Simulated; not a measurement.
# Pt2, PBE: a self-consistent calculation at fixed positions

Program: an electronic-structure code (development build), plane waves with its own PAW datasets. The cell is strained, with displaced atoms. It was generated, and needn't be a real material.

## Input

Lengths are in Å, energies in eV and positions fractional. Keys for the starting density, mixing and convergence are left out.

```yaml
crystal:
  lattice:
    - [-1.952772, 3.892636, 1.944202]
    - [1.951268, -0.003839, 1.950375]
    - [1.951933, 1.94815, -0.004503]
  atoms:
    - { symbol: Pt, position: [0.01885, 0.094725, 0.924319] }
    - { symbol: Pt, position: [0.501047, 0.512019, 0.958783] }
kpoints:
  mp_grid: { grid: [4, 8, 8], shift: [0.0, 0.0, 0.0] }
magnetization:
  spin_polarized: false
scf:
  occupations: { method: gaussian, width: 0.1433 }
  lower_state_search: "off"
hamiltonian:
  pseudopotentials: { kind: paw }
  xc: pbe
basis:
  ecutwfc: 420
```

## Result

- Free energy: -25045.8467 eV per cell, -12522.9233 eV per atom (its zero depends on the PAW datasets)
- Energy extrapolated to zero smearing: -25045.8260 eV per cell
- Valence electrons: 36
- k-points at the start of the run: 132
- Spin: not polarised

Electrons near each atom are the smooth valence density's integral over a sphere (radii in Å: Pt 1.40). The spheres may overlap, only waves up to 11 Å⁻¹ are summed, and the values aren't ionic charges.

| Atom | Electrons |
|---|---|
| Pt 1 | 17.15 |
| Pt 2 | 17.15 |

Long-wave Fourier components of the smooth valence density, as its integral over the cell times exp(-iG·r), in electrons:

| h k l | d, Å | Re | Im |
|---|---|---|---|
| 1 0 0 | 4.500 | -0.10 | -1.58 |
| 0 1 0 | 2.355 | -1.39 | -3.99 |
| 1 0 1 | 2.353 | -0.26 | 0.81 |
| 0 1 1 | 2.352 | 0.08 | -2.47 |
| 0 0 1 | 2.256 | 14.3 | 5.50 |
| 1 -1 0 | 2.255 | 14.5 | 4.06 |
| 2 0 0 | 2.250 | 15.2 | -1.90 |
| 1 1 1 | 2.249 | 15.0 | -0.46 |
| 1 -1 -1 | 1.952 | 12.1 | -1.14 |
| 1 1 0 | 1.951 | 10.7 | -4.48 |
| 2 0 1 | 1.948 | 11.8 | 2.92 |
| 1 0 -1 | 1.792 | -0.70 | -1.54 |
| 2 -1 0 | 1.790 | -0.31 | 1.45 |
| 2 1 1 | 1.786 | -0.25 | -2.65 |

This state isn't known to be the ground state.
